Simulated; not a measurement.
# KClO3, r2SCAN: a self-consistent calculation at fixed positions

Program: an electronic-structure code (development build), plane waves with its own PAW datasets. The cell is a known structure type with other elements put in, at an estimated volume, with no exact symmetry. It was generated, and needn't be a real material.

## Input

Lengths are in Å, energies in eV and positions fractional. Keys for the starting density, mixing and convergence are left out.

```yaml
crystal:
  lattice:
    - [4.4618657, 0.04598468, 0.0834309]
    - [0.35711894, 4.31195721, 0.09394217]
    - [0.3972877, 0.37210647, 4.44890223]
  atoms:
    - { symbol: K, position: [0.011983, 0.000951, 0.986884] }
    - { symbol: Cl, position: [0.4924, 0.497584, 0.513105] }
    - { symbol: O, position: [0.589132, 0.578058, 0.129148] }
    - { symbol: O, position: [0.1179, 0.59276, 0.597028] }
    - { symbol: O, position: [0.59411, 0.114176, 0.540086] }
kpoints:
  mp_grid: { grid: [4, 4, 4], shift: [0.0, 0.0, 0.5] }
magnetization:
  spin_polarized: false
scf:
  occupations: { method: fermi_dirac }
  lower_state_search: "off"
hamiltonian:
  pseudopotentials: { kind: paw }
  xc: r2scan
basis:
  ecutwfc: 500
```

## Result

- Free energy: -4326.0964 eV per cell, -865.2193 eV per atom (its zero depends on the PAW datasets)
- Energy extrapolated to zero smearing: -4326.0964 eV per cell
- Valence electrons: 34
- k-points at the start of the run: 32
- Spin: not polarised

Electrons near each atom are the smooth valence density's integral over a sphere (radii in Å: K 1.40, Cl 1.28, O 0.95). The spheres may overlap, only waves up to 11 Å⁻¹ are summed, and the values aren't ionic charges.

| Atom | Electrons |
|---|---|
| K 1 | 7.83 |
| Cl 2 | 6.95 |
| O 3 | 5.55 |
| O 4 | 5.58 |
| O 5 | 5.60 |

Long-wave Fourier components of the smooth valence density, as the integral over the cell of the density times exp(-iG·r), in electrons:

| h k l | d, Å | Re | Im |
|---|---|---|---|
| 0 0 1 | 4.432 | -3.82 | 1.42 |
| 1 0 0 | 4.422 | -3.04 | 1.50 |
| 0 1 0 | 4.286 | -3.07 | 1.82 |
| 1 0 1 | 3.297 | 10.2 | 5.54 |
| 0 1 1 | 3.252 | 6.71 | 4.18 |
| 1 1 0 | 3.212 | 8.74 | 4.63 |
| 1 0 -1 | 2.986 | 3.42 | -2.36 |
| 1 -1 0 | 2.959 | 3.57 | -0.39 |
| 0 1 -1 | 2.934 | 4.20 | 0.56 |
| 1 1 1 | 2.807 | -0.68 | -11.9 |
| 1 -1 -1 | 2.466 | 11.6 | 4.75 |
| 1 -1 1 | 2.455 | 10.7 | -5.76 |
| 1 1 -1 | 2.435 | 10.1 | -7.51 |
| 0 0 2 | 2.216 | 9.04 | -8.04 |

This state isn't known to be the ground state.
